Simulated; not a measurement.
# Cl4Sb2Ag2S2, PBE: a self-consistent calculation at fixed positions

Program: an electronic-structure code (development build), plane waves with its own PAW datasets. The cell is a known structure type with other elements put in, then strained and with its atoms displaced. It was generated, and needn't be a real material.

## Input

Lengths are in Å, energies in eV and positions fractional. Keys for the starting density, mixing and convergence are left out.

```yaml
crystal:
  lattice:
    - [4.025962, -0.015574, -0.052551]
    - [2.039869, -6.82748, -0.005173]
    - [0.116774, 0.027159, -8.775675]
  atoms:
    - { symbol: Cl, position: [0.335317, 0.28962, 0.455921], spin: 0.1 }
    - { symbol: Cl, position: [0.645328, 0.700662, 0.96429], spin: 0.1 }
    - { symbol: Cl, position: [0.609719, 0.701811, 0.558607], spin: 0.1 }
    - { symbol: Cl, position: [0.310256, 0.278119, 0.064496], spin: 0.1 }
    - { symbol: Sb, position: [0.276958, 0.451887, 0.756656], spin: 0.1 }
    - { symbol: Sb, position: [0.670301, 0.583536, 0.256201], spin: 0.1 }
    - { symbol: Ag, position: [0.965807, 0.996759, 0.488029], spin: 0.1 }
    - { symbol: Ag, position: [0.958589, 0.010609, 0.01253], spin: 0.1 }
    - { symbol: S, position: [0.910609, 0.160164, 0.71905], spin: 0.1 }
    - { symbol: S, position: [0.054807, 0.848726, 0.243383], spin: 0.1 }
kpoints:
  mp_grid: { grid: [5, 3, 2], shift: [0.0, 0.5, 0.5] }
magnetization:
  spin_polarized: true
scf:
  occupations: { method: fermi_dirac, width: 0.0245 }
hamiltonian:
  pseudopotentials: { kind: paw }
  xc: pbe
basis:
  ecutwfc: 420
total_charge: -1.0
```

## Result

- Free energy: -34267.8762 eV per cell, -3426.7876 eV per atom (its zero depends on the PAW datasets)
- Energy extrapolated to zero smearing: -34267.8712 eV per cell
- Valence electrons: 109
- k-points at the start of the run: 15
- Spin: collinear
- Total spin moment of the cell: about 0.4 μB

Electrons near each atom are the smooth valence density's integral over a sphere (radii in Å: Cl 1.28, Sb 1.40, Ag 1.40, S 1.32). The spheres may overlap, only waves up to 11 Å⁻¹ are summed, and the values aren't ionic charges. The spin moments are the program's own, from other spheres that don't overlap.

| Atom | Electrons | Spin moment, μB |
|---|---|---|
| Cl 1 | 6.20 | 0.01 |
| Cl 2 | 6.21 | 0.01 |
| Cl 3 | 6.20 | 0.01 |
| Cl 4 | 6.20 | 0.01 |
| Sb 5 | 12.76 | 0.10 |
| Sb 6 | 12.84 | 0.02 |
| Ag 7 | 18.18 | 0.00 |
| Ag 8 | 18.05 | 0.00 |
| S 9 | 5.30 | 0.02 |
| S 10 | 5.45 | 0.01 |

Long-wave Fourier components of the smooth valence density, as its integral over the cell times exp(-iG·r), in electrons:

| h k l | d, Å | Re | Im |
|---|---|---|---|
| 0 0 1 | 8.773 | -0.82 | -3.40 |
| 0 1 0 | 6.819 | 10.3 | 1.32 |
| 0 1 -1 | 5.401 | -10.7 | 3.56 |
| 0 1 1 | 5.368 | 10.3 | -4.59 |
| 0 0 2 | 4.387 | 16.6 | -2.41 |
| 1 1 0 | 3.869 | 21.7 | 4.26 |
| 1 0 0 | 3.852 | 17.8 | 4.80 |
| 0 1 -2 | 3.700 | 40.4 | -0.36 |
| 0 1 2 | 3.679 | 38.1 | -4.68 |
| 1 1 1 | 3.571 | -13.7 | -1.80 |
| 1 0 1 | 3.563 | 12.5 | 0.22 |
| 1 1 -1 | 3.509 | 10.3 | 1.81 |
| 1 0 -1 | 3.492 | -10.9 | 0.02 |
| 0 2 0 | 3.410 | 23.4 | -5.28 |

This state isn't known to be the ground state.
